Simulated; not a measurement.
# Ag3Ca3As3, r2SCAN: a self-consistent calculation at fixed positions

Program: an electronic-structure code (development build), plane waves with its own PAW datasets. The cell is strained, with displaced atoms. It was generated, and needn't be a real material.

## Input

Lengths are in Å, energies in eV and positions fractional. Keys for the starting density, mixing and convergence are left out.

```yaml
crystal:
  lattice:
    - [7.241935, -0.01682, 0.003012]
    - [-3.635534, 6.294198, 0.001108]
    - [0.001785, 0.001789, 4.294206]
  atoms:
    - { symbol: Ag, position: [0.253909, 0.00485, 0.005874] }
    - { symbol: Ag, position: [0.759276, 0.766056, 0.009609] }
    - { symbol: Ag, position: [0.005665, 0.246123, 0.031776] }
    - { symbol: Ca, position: [0.579199, 0.995534, 0.506464] }
    - { symbol: Ca, position: [0.422784, 0.425509, 0.47993] }
    - { symbol: Ca, position: [0.016026, 0.60107, 0.487372] }
    - { symbol: As, position: [0.330221, 0.661069, 0.989724] }
    - { symbol: As, position: [0.6642, 0.33341, 0.0013] }
    - { symbol: As, position: [3.7e-05, 0.003506, 0.510756] }
kpoints:
  mp_grid: { grid: [3, 3, 4], shift: [0.0, 0.0, 0.5] }
magnetization:
  spin_polarized: false
scf:
  occupations: { method: fermi_dirac }
  lower_state_search: "off"
hamiltonian:
  pseudopotentials: { kind: paw }
  xc: r2scan
basis:
  ecutwfc: 500
```

## Result

- Free energy: -42878.6187 eV per cell, -4764.2910 eV per atom (its zero depends on the PAW datasets)
- Energy extrapolated to zero smearing: -42878.6183 eV per cell
- Valence electrons: 132
- k-points at the start of the run: 18
- Spin: not polarised

Electrons near each atom are the smooth valence density's integral over a sphere (radii in Å: Ag 1.40, Ca 1.40, As 1.40). The spheres may overlap, only waves up to 11 Å⁻¹ are summed, and the values aren't ionic charges.

| Atom | Electrons |
|---|---|
| Ag 1 | 18.07 |
| Ag 2 | 18.07 |
| Ag 3 | 18.07 |
| Ca 4 | 8.43 |
| Ca 5 | 8.44 |
| Ca 6 | 8.43 |
| As 7 | 14.20 |
| As 8 | 14.15 |
| As 9 | 14.15 |

Long-wave Fourier components of the smooth valence density, as the integral over the cell of the density times exp(-iG·r), in electrons:

| h k l | d, Å | Re | Im |
|---|---|---|---|
| 1 -1 0 | 6.288 | 12.5 | 1.06 |
| 0 1 0 | 6.286 | 13.0 | 0.26 |
| 1 0 0 | 6.263 | 11.3 | -1.61 |
| 0 0 1 | 4.294 | 36.7 | -4.24 |
| 1 -2 0 | 3.634 | 13.6 | -14.9 |
| 2 -1 0 | 3.621 | 13.2 | 18.0 |
| 1 1 0 | 3.620 | 12.2 | -13.1 |
| 0 1 1 | 3.547 | -5.25 | -0.16 |
| 1 -1 1 | 3.547 | -1.29 | -1.19 |
| 1 -1 -1 | 3.546 | -3.70 | 1.15 |
| 0 1 -1 | 3.544 | 0.18 | -2.42 |
| 1 0 1 | 3.543 | -2.84 | -2.56 |
| 1 0 -1 | 3.540 | -3.63 | 2.24 |
| 2 -2 0 | 3.144 | -2.24 | 3.21 |

This state isn't known to be the ground state.
